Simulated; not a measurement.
# PbCoO3, a composed functional: a self-consistent calculation at fixed positions

Program: an electronic-structure code (development build), plane waves with its own PAW datasets. The cell is a known structure type with other elements put in, at an estimated volume. It was generated, and needn't be a real material.

## Input

Lengths are in Å, energies in eV and positions fractional. Keys for the starting density, mixing and convergence are left out.

```yaml
crystal:
  lattice:
    - [3.90933838, 0.0, 0.0]
    - [0.0, 3.90933838, 0.0]
    - [0.0, 0.0, 4.04289989]
  atoms:
    - { symbol: Pb, position: [0.0, 0.0, 0.0] }
    - { symbol: Co, position: [0.5, 0.5, 0.5284] }
    - { symbol: O, position: [0.5, 0.5, 0.084] }
    - { symbol: O, position: [0.5, 0.0, 0.582] }
    - { symbol: O, position: [0.0, 0.5, 0.582] }
kpoints:
  mp_grid: { grid: [5, 5, 5], shift: [0.0, 0.0, 0.0] }
magnetization:
  spin_polarized: false
scf:
  occupations: { method: fermi_dirac, width: 0.0328 }
  lower_state_search: "off"
hamiltonian:
  pseudopotentials: { kind: paw }
  xc:
    exchange: { pbe: { weight: 1.0, kappa: 1.05, mu: 0.1913 } }
    correlation: { pbe: { weight: 1.0, beta: 0.0675 } }
basis:
  ecutwfc: 420
```

## Result

- Free energy: -18674.1394 eV per cell, -3734.8279 eV per atom (its zero depends on the PAW datasets)
- Energy extrapolated to zero smearing: -18674.1308 eV per cell
- Valence electrons: 49
- k-points at the start of the run: 18
- Spin: not polarised

Electrons near each atom are the smooth valence density's integral over a sphere (radii in Å: Pb 1.40, Co 1.39, O 0.95). The spheres may overlap, only waves up to 11 Å⁻¹ are summed, and the values aren't ionic charges.

| Atom | Electrons |
|---|---|
| Pb 1 | 11.73 |
| Co 2 | 17.34 |
| O 3 | 5.56 |
| O 4 | 5.56 |
| O 5 | 5.56 |

Long-wave Fourier components of the smooth valence density, as the integral over the cell of the density times exp(-iG·r), in electrons:

| h k l | d, Å | Re | Im |
|---|---|---|---|
| 0 0 1 | 4.043 | -8.78 | 4.92 |
| 0 1 0 | 3.909 | -9.60 | 0.00 |
| 1 0 0 | 3.909 | -9.60 | 0.00 |
| 0 1 1 | 2.810 | 15.1 | 0.04 |
| 0 1 -1 | 2.810 | 15.1 | -0.04 |
| 1 0 1 | 2.810 | 15.1 | 0.04 |
| 1 0 -1 | 2.810 | 15.1 | -0.04 |
| 1 1 0 | 2.764 | 14.5 | 0.00 |
| 1 -1 0 | 2.764 | 14.5 | 0.00 |
| 1 1 1 | 2.282 | 4.07 | -3.42 |
| 1 1 -1 | 2.282 | 4.07 | 3.42 |
| 1 -1 1 | 2.282 | 4.07 | -3.42 |
| 1 -1 -1 | 2.282 | 4.07 | 3.42 |
| 0 0 2 | 2.021 | 18.0 | -11.2 |

This state isn't known to be the ground state. Spin polarisation was switched off, and a magnetic state may lie much lower.
